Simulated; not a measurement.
# In2Ho2Ag4, PBE: a self-consistent calculation at fixed positions

Program: an electronic-structure code (development build), plane waves with its own PAW datasets. The cell is a known structure type with other elements put in, at an estimated volume. It was generated, and needn't be a real material.

## Input

Lengths are in Å, energies in eV and positions fractional. Keys for the starting density, mixing and convergence are left out.

```yaml
crystal:
  lattice:
    - [0.0, 3.48192268, 3.48192268]
    - [3.48192268, 0.0, 3.48192268]
    - [6.96384536, 6.96384536, 0.0]
  atoms:
    - { symbol: In, position: [0.0, 0.0, 0.0], spin: 0.0 }
    - { symbol: In, position: [0.0, 0.0, 0.5], spin: 0.0 }
    - { symbol: Ho, position: [0.5, 0.5, 0.25], spin: 4.0 }
    - { symbol: Ho, position: [0.5, 0.5, 0.75], spin: -4.0 }
    - { symbol: Ag, position: [0.25, 0.25, 0.125], spin: 0.0 }
    - { symbol: Ag, position: [0.25, 0.25, 0.625], spin: 0.0 }
    - { symbol: Ag, position: [0.75, 0.75, 0.375], spin: 0.0 }
    - { symbol: Ag, position: [0.75, 0.75, 0.875], spin: 0.0 }
kpoints:
  mp_grid: { grid: [5, 5, 3], shift: [0.5, 0.5, 0.5] }
magnetization:
  spin_polarized: true
scf:
  occupations: { method: fermi_dirac }
hamiltonian:
  pseudopotentials: { kind: paw }
  xc: pbe
basis:
  ecutwfc: 420
```

## Result

- Free energy: -64199.3529 eV per cell, -8024.9191 eV per atom (its zero depends on the PAW datasets)
- Energy extrapolated to zero smearing: -64199.2157 eV per cell
- Valence electrons: 144
- k-points at the start of the run: 38 (the crystal's symmetry wasn't imposed)
- Spin: collinear
- Total spin moment of the cell: about 0.0 μB

Electrons near each atom are the smooth valence density's integral over a sphere (radii in Å: In 1.40, Ho 1.40, Ag 1.40). The spheres may overlap, only waves up to 11 Å⁻¹ are summed, and the values aren't ionic charges. The spin moments are the program's own, from other spheres that don't overlap.

| Atom | Electrons | Spin moment, μB |
|---|---|---|
| In 1 | 11.47 | 0.00 |
| In 2 | 11.47 | 0.00 |
| Ho 3 | 18.90 | 3.56 |
| Ho 4 | 18.90 | -3.56 |
| Ag 5 | 18.11 | 0.00 |
| Ag 6 | 18.11 | 0.00 |
| Ag 7 | 18.11 | 0.00 |
| Ag 8 | 18.11 | 0.00 |

Long-wave Fourier components of the smooth valence density, as its integral over the cell times exp(-iG·r), in electrons:

| h k l | d, Å | Re | Im |
|---|---|---|---|
| 0 0 2 | 4.021 | -13.1 | 0.00 |
| 0 1 0 | 4.021 | -13.1 | 0.00 |
| 1 0 0 | 4.021 | -13.1 | 0.00 |
| 1 1 2 | 4.021 | -13.1 | 0.00 |
| 0 1 2 | 3.482 | -9.00 | 0.00 |
| 1 0 2 | 3.482 | -9.00 | 0.00 |
| 1 1 0 | 3.482 | -8.99 | 0.00 |
| 0 1 -2 | 2.462 | 78.0 | 0.00 |
| 1 0 -2 | 2.462 | 78.0 | 0.00 |
| 1 1 4 | 2.462 | 78.0 | 0.00 |
| 1 2 2 | 2.462 | 78.0 | 0.00 |
| 1 -1 0 | 2.462 | 78.0 | 0.00 |
| 2 1 2 | 2.462 | 78.0 | 0.00 |
| 0 1 4 | 2.100 | -9.76 | 0.00 |

This state isn't known to be the ground state. An open f shell has many self-consistent states, and a run often ends in a higher one.
